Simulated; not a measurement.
# Pt4P8, r2SCAN: a self-consistent calculation at fixed positions

Program: an electronic-structure code (development build), plane waves with its own PAW datasets. The cell is disordered. It was generated, and needn't be a real material.

## Input

Lengths are in Å, energies in eV and positions fractional. Keys for the starting density, mixing and convergence are left out.

```yaml
crystal:
  lattice:
    - [6.751991, -0.2908, -0.062232]
    - [-0.479025, 4.43884, -0.538957]
    - [0.124612, 1.924387, 6.148794]
  atoms:
    - { symbol: Pt, position: [0.016996, 0.539712, 0.976341] }
    - { symbol: Pt, position: [0.614634, 0.322664, 0.107881] }
    - { symbol: Pt, position: [0.907129, 0.584953, 0.380074] }
    - { symbol: Pt, position: [0.322758, 0.302758, 0.801961] }
    - { symbol: P, position: [0.908629, 0.027425, 0.611333] }
    - { symbol: P, position: [0.616138, 0.829081, 0.835221] }
    - { symbol: P, position: [0.739769, 0.397008, 0.738696] }
    - { symbol: P, position: [0.525625, 0.62735, 0.484795] }
    - { symbol: P, position: [0.237335, 0.009429, 0.492741] }
    - { symbol: P, position: [0.588812, 0.13302, 0.494521] }
    - { symbol: P, position: [0.128671, 0.022994, 0.138882] }
    - { symbol: P, position: [0.335663, 0.625858, 0.179679] }
kpoints:
  mp_grid: { grid: [3, 4, 3], shift: [0.0, 0.5, 0.5] }
magnetization:
  spin_polarized: false
scf:
  occupations: { method: fermi_dirac, width: 0.1165 }
  lower_state_search: "off"
hamiltonian:
  pseudopotentials: { kind: paw }
  xc: r2scan
basis:
  ecutwfc: 500
```

## Result

- Free energy: -56213.7812 eV per cell, -4684.4818 eV per atom (its zero depends on the PAW datasets)
- Energy extrapolated to zero smearing: -56213.6414 eV per cell
- Valence electrons: 112
- k-points at the start of the run: 18
- Spin: not polarised

Electrons near each atom are the smooth valence density's integral over a sphere (radii in Å: Pt 1.40, P 1.39). The spheres may overlap, only waves up to 11 Å⁻¹ are summed, and the values aren't ionic charges.

| Atom | Electrons |
|---|---|
| Pt 1 | 17.03 |
| Pt 2 | 17.06 |
| Pt 3 | 17.02 |
| Pt 4 | 16.98 |
| P 5 | 4.69 |
| P 6 | 4.62 |
| P 7 | 5.17 |
| P 8 | 4.96 |
| P 9 | 4.58 |
| P 10 | 5.31 |
| P 11 | 4.61 |
| P 12 | 4.55 |

Long-wave Fourier components of the smooth valence density, as its integral over the cell times exp(-iG·r), in electrons:

| h k l | d, Å | Re | Im |
|---|---|---|---|
| 1 0 0 | 6.682 | 4.05 | 4.59 |
| 0 0 1 | 6.339 | 12.8 | -0.87 |
| 1 0 1 | 4.657 | 11.5 | -11.8 |
| 1 0 -1 | 4.543 | -15.5 | -0.47 |
| 0 1 0 | 4.375 | -30.6 | -13.5 |
| 0 1 1 | 3.948 | -3.29 | -6.72 |
| 1 -1 0 | 3.941 | -6.80 | -26.9 |
| 1 -1 -1 | 3.593 | 6.87 | -16.8 |
| 1 1 0 | 3.432 | -15.1 | 12.3 |
| 2 0 0 | 3.341 | 9.26 | 2.51 |
| 0 1 -1 | 3.331 | -20.3 | -16.7 |
| 1 1 1 | 3.234 | -3.72 | 0.48 |
| 0 0 2 | 3.169 | 6.65 | 7.26 |
| 1 -1 1 | 3.145 | -18.4 | 11.8 |

This state isn't known to be the ground state.
